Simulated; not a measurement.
# O2Cl2Ti2, HSE06: a self-consistent calculation at fixed positions

Program: an electronic-structure code (development build), plane waves with its own PAW datasets. The cell is strained, with displaced atoms. It was generated, and needn't be a real material.

## Input

Lengths are in Å, energies in eV and positions fractional. Keys for the starting density, mixing and convergence are left out.

```yaml
crystal:
  lattice:
    - [3.754393, 0.001498, 0.004087]
    - [0.00133, 3.312114, 0.008982]
    - [0.008684, 0.021499, 7.953158]
  atoms:
    - { symbol: O, position: [0.74832, 0.726684, 0.95437] }
    - { symbol: O, position: [0.232237, 0.256485, 0.064296] }
    - { symbol: Cl, position: [0.181553, 0.255866, 0.678358] }
    - { symbol: Cl, position: [0.743723, 0.765463, 0.332614] }
    - { symbol: Ti, position: [0.264613, 0.797112, 0.877785], spin: 1.0 }
    - { symbol: Ti, position: [0.706833, 0.235677, 0.149271], spin: -1.0 }
kpoints:
  mp_grid: { grid: [5, 5, 3], shift: [0, 0, 0] }
magnetization:
  spin_polarized: true
scf:
  occupations: { method: fermi_dirac }
hamiltonian:
  pseudopotentials: { kind: paw }
  xc: hse06
basis:
  ecutwfc: 420
```

## Result

- Free energy: -8302.0691 eV per cell, -1383.6782 eV per atom (its zero depends on the PAW datasets)
- Energy extrapolated to zero smearing: -8302.0691 eV per cell
- Valence electrons: 50
- k-points at the start of the run: 38
- Spin: collinear
- Total spin moment of the cell: about 0.0 μB

Electrons near each atom are the smooth valence density's integral over a sphere (radii in Å: O 0.95, Cl 1.28, Ti 1.40). The spheres may overlap, only waves up to 11 Å⁻¹ are summed, and the values aren't ionic charges. The spin moments are the program's own, from other spheres that don't overlap.

| Atom | Electrons | Spin moment, μB |
|---|---|---|
| O 1 | 5.78 | -0.03 |
| O 2 | 5.79 | 0.04 |
| Cl 3 | 6.38 | 0.01 |
| Cl 4 | 6.46 | -0.01 |
| Ti 5 | 11.33 | 0.67 |
| Ti 6 | 11.48 | -0.66 |

Long-wave Fourier components of the smooth valence density, as its integral over the cell times exp(-iG·r), in electrons:

| h k l | d, Å | Re | Im |
|---|---|---|---|
| 0 0 1 | 7.953 | 19.3 | -1.62 |
| 0 0 2 | 3.977 | 0.28 | -0.21 |
| 1 0 0 | 3.754 | -0.81 | 0.18 |
| 1 0 1 | 3.398 | 13.3 | 1.35 |
| 1 0 -1 | 3.392 | -17.3 | -4.01 |
| 0 1 0 | 3.312 | 2.33 | -0.38 |
| 0 1 1 | 3.063 | -6.35 | 1.04 |
| 0 1 -1 | 3.052 | 8.30 | 0.26 |
| 1 0 2 | 2.733 | 2.80 | -1.71 |
| 1 0 -2 | 2.727 | -2.70 | -1.05 |
| 0 0 3 | 2.651 | -0.66 | 1.44 |
| 0 1 2 | 2.552 | -22.2 | 4.34 |
| 0 1 -2 | 2.538 | 20.4 | 1.57 |
| 1 1 0 | 2.485 | -1.22 | -1.87 |

This state isn't known to be the ground state. A hybrid can settle in a wrong state on a partly filled d or f shell, so these values are doubtful.
